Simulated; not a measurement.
# Sc4Sn8, a composed functional: a self-consistent calculation at fixed positions

Program: an electronic-structure code (development build), plane waves with its own PAW datasets. The cell is strained, with displaced atoms. It was generated, and needn't be a real material.

## Input

Lengths are in Å, energies in eV and positions fractional. Keys for the starting density, mixing and convergence are left out.

```yaml
crystal:
  lattice:
    - [0.035635, 4.373312, 0.019728]
    - [4.203301, 0.035635, 0.028013]
    - [2.016765, 2.132146, -16.40117]
  atoms:
    - { symbol: Sc, position: [0.46483, 0.294668, 0.604338] }
    - { symbol: Sc, position: [0.17998, 0.395035, 0.109397] }
    - { symbol: Sc, position: [0.527214, 0.848085, 0.386727] }
    - { symbol: Sc, position: [0.73976, 0.52081, 0.881491] }
    - { symbol: Sn, position: [0.182314, 0.908833, 0.943945] }
    - { symbol: Sn, position: [0.060084, 0.228688, 0.442523] }
    - { symbol: Sn, position: [0.642204, 0.019711, 0.067096] }
    - { symbol: Sn, position: [0.993415, 0.70536, 0.562179] }
    - { symbol: Sn, position: [0.619448, 0.359024, 0.244525] }
    - { symbol: Sn, position: [0.409943, 0.62613, 0.765916] }
    - { symbol: Sn, position: [0.838019, 0.107598, 0.748081] }
    - { symbol: Sn, position: [0.147663, 0.845654, 0.249444] }
kpoints:
  mp_grid: { grid: [4, 4, 2], shift: [0.0, 0.0, 0.5] }
magnetization:
  spin_polarized: false
scf:
  occupations: { method: fermi_dirac }
  lower_state_search: "off"
hamiltonian:
  pseudopotentials: { kind: paw }
  xc: { exchange: { rpw86: 0.56, b88: 0.44 }, correlation: vwn5 }
basis:
  ecutwfc: 420
```

## Result

- Free energy: -57631.7037 eV per cell, -4802.6420 eV per atom (its zero depends on the PAW datasets)
- Energy extrapolated to zero smearing: -57631.5843 eV per cell
- Valence electrons: 156
- k-points at the start of the run: 16
- Spin: not polarised

Electrons near each atom are the smooth valence density's integral over a sphere (radii in Å: Sc 1.40, Sn 1.40). The spheres may overlap, only waves up to 11 Å⁻¹ are summed, and the values aren't ionic charges.

| Atom | Electrons |
|---|---|
| Sc 1 | 9.50 |
| Sc 2 | 9.60 |
| Sc 3 | 9.53 |
| Sc 4 | 9.66 |
| Sn 5 | 12.33 |
| Sn 6 | 12.42 |
| Sn 7 | 12.38 |
| Sn 8 | 12.43 |
| Sn 9 | 12.38 |
| Sn 10 | 12.50 |
| Sn 11 | 12.42 |
| Sn 12 | 12.38 |

Long-wave Fourier components of the smooth valence density, as the integral over the cell of the density times exp(-iG·r), in electrons:

| h k l | d, Å | Re | Im |
|---|---|---|---|
| 0 0 1 | 16.424 | 1.15 | -0.57 |
| 0 0 2 | 8.212 | -7.22 | -0.17 |
| 0 0 3 | 5.474 | -6.59 | -0.23 |
| 1 0 0 | 4.340 | 0.29 | -2.43 |
| 1 0 1 | 4.330 | -15.1 | 2.57 |
| 0 1 0 | 4.175 | 5.67 | 0.38 |
| 0 1 1 | 4.162 | 0.25 | -3.86 |
| 0 0 4 | 4.106 | 12.2 | -5.51 |
| 1 0 -1 | 4.073 | 0.26 | 1.21 |
| 1 0 2 | 4.049 | 13.8 | -6.26 |
| 0 1 -1 | 3.940 | 10.3 | 9.92 |
| 0 1 2 | 3.907 | -2.01 | 4.20 |
| 1 0 -2 | 3.655 | 15.5 | -8.03 |
| 1 0 3 | 3.626 | -5.85 | 7.23 |

This state isn't known to be the ground state.
